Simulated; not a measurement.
# Se6Tl6B2, PBE: a self-consistent calculation at fixed positions

Program: an electronic-structure code (development build), plane waves with its own PAW datasets. The cell is a slab in vacuum. It was generated, and needn't be a real material.

## Input

Lengths are in Å, energies in eV and positions fractional. Keys for the starting density, mixing and convergence are left out.

```yaml
crystal:
  lattice:
    - [5.518022, 0.0, 0.0]
    - [-1.015332, -6.690906, 0.0]
    - [0.0, 0.0, 27.06280806]
  atoms:
    - { symbol: Se, position: [0.681682, 0.466544, 0.53061514] }
    - { symbol: Se, position: [0.293773, 0.546571, 0.35421888] }
    - { symbol: Se, position: [0.223029, 0.143186, 0.46974763] }
    - { symbol: Se, position: [0.709571, 0.81967, 0.65486995] }
    - { symbol: Se, position: [0.743379, 0.84936, 0.40934092] }
    - { symbol: Se, position: [0.18982, 0.160529, 0.59915064] }
    - { symbol: Tl, position: [0.664738, 0.327309, 0.64426468] }
    - { symbol: Tl, position: [0.264178, 0.654002, 0.46861438] }
    - { symbol: Tl, position: [0.244745, 0.654309, 0.60474006] }
    - { symbol: Tl, position: [0.751628, 0.325233, 0.42307874] }
    - { symbol: Tl, position: [0.812369, 0.968468, 0.54423939] }
    - { symbol: Tl, position: [0.193517, 0.054022, 0.35772891] }
    - { symbol: B, position: [0.286196, 0.210839, 0.53376486] }
    - { symbol: B, position: [0.59618, 0.753768, 0.34513005] }
kpoints:
  mp_grid: { grid: [4, 3, 1], shift: [0.0, 0.0, 0.0] }
magnetization:
  spin_polarized: false
scf:
  occupations: { method: fermi_dirac }
hamiltonian:
  pseudopotentials: { kind: paw }
  xc: pbe
basis:
  ecutwfc: 420
efield:
  axis: 3
  dipole_correction: true
```

## Result

- Free energy: -101790.3048 eV per cell, -7270.7361 eV per atom (its zero depends on the PAW datasets)
- Energy extrapolated to zero smearing: -101790.1878 eV per cell
- Valence electrons: 180
- k-points at the start of the run: 7
- Spin: not polarised

Electrons near each atom are the smooth valence density's integral over a sphere (radii in Å: Se 1.40, Tl 1.40, B 1.15). The spheres may overlap, only waves up to 11 Å⁻¹ are summed, and the values aren't ionic charges.

| Atom | Electrons |
|---|---|
| Se 1 | 14.84 |
| Se 2 | 14.97 |
| Se 3 | 15.27 |
| Se 4 | 14.77 |
| Se 5 | 15.06 |
| Se 6 | 15.23 |
| Tl 7 | 11.16 |
| Tl 8 | 11.17 |
| Tl 9 | 11.16 |
| Tl 10 | 11.18 |
| Tl 11 | 11.24 |
| Tl 12 | 11.16 |
| B 13 | 3.02 |
| B 14 | 2.53 |

Long-wave Fourier components of the smooth valence density, as the integral over the cell of the density times exp(-iG·r), in electrons:

| h k l | d, Å | Re | Im |
|---|---|---|---|
| 0 0 1 | 27.063 | -143 | 2.47 |
| 0 0 2 | 13.531 | 59.1 | -2.21 |
| 0 0 3 | 9.021 | 17.2 | -0.96 |
| 0 0 4 | 6.766 | -44.6 | 4.65 |
| 0 1 0 | 6.691 | 2.43 | -0.10 |
| 0 1 1 | 6.495 | 0.58 | 6.38 |
| 0 1 -1 | 6.495 | -4.82 | 1.44 |
| 0 1 2 | 5.998 | -4.52 | -12.9 |
| 0 1 -2 | 5.998 | 6.58 | -9.84 |
| 1 0 0 | 5.456 | -6.94 | -2.15 |
| 0 0 5 | 5.413 | 24.3 | -6.27 |
| 0 1 3 | 5.374 | 8.46 | 11.9 |
| 0 1 -3 | 5.374 | -6.10 | 17.4 |
| 1 0 1 | 5.348 | -15.1 | -0.09 |

This state isn't known to be the ground state.
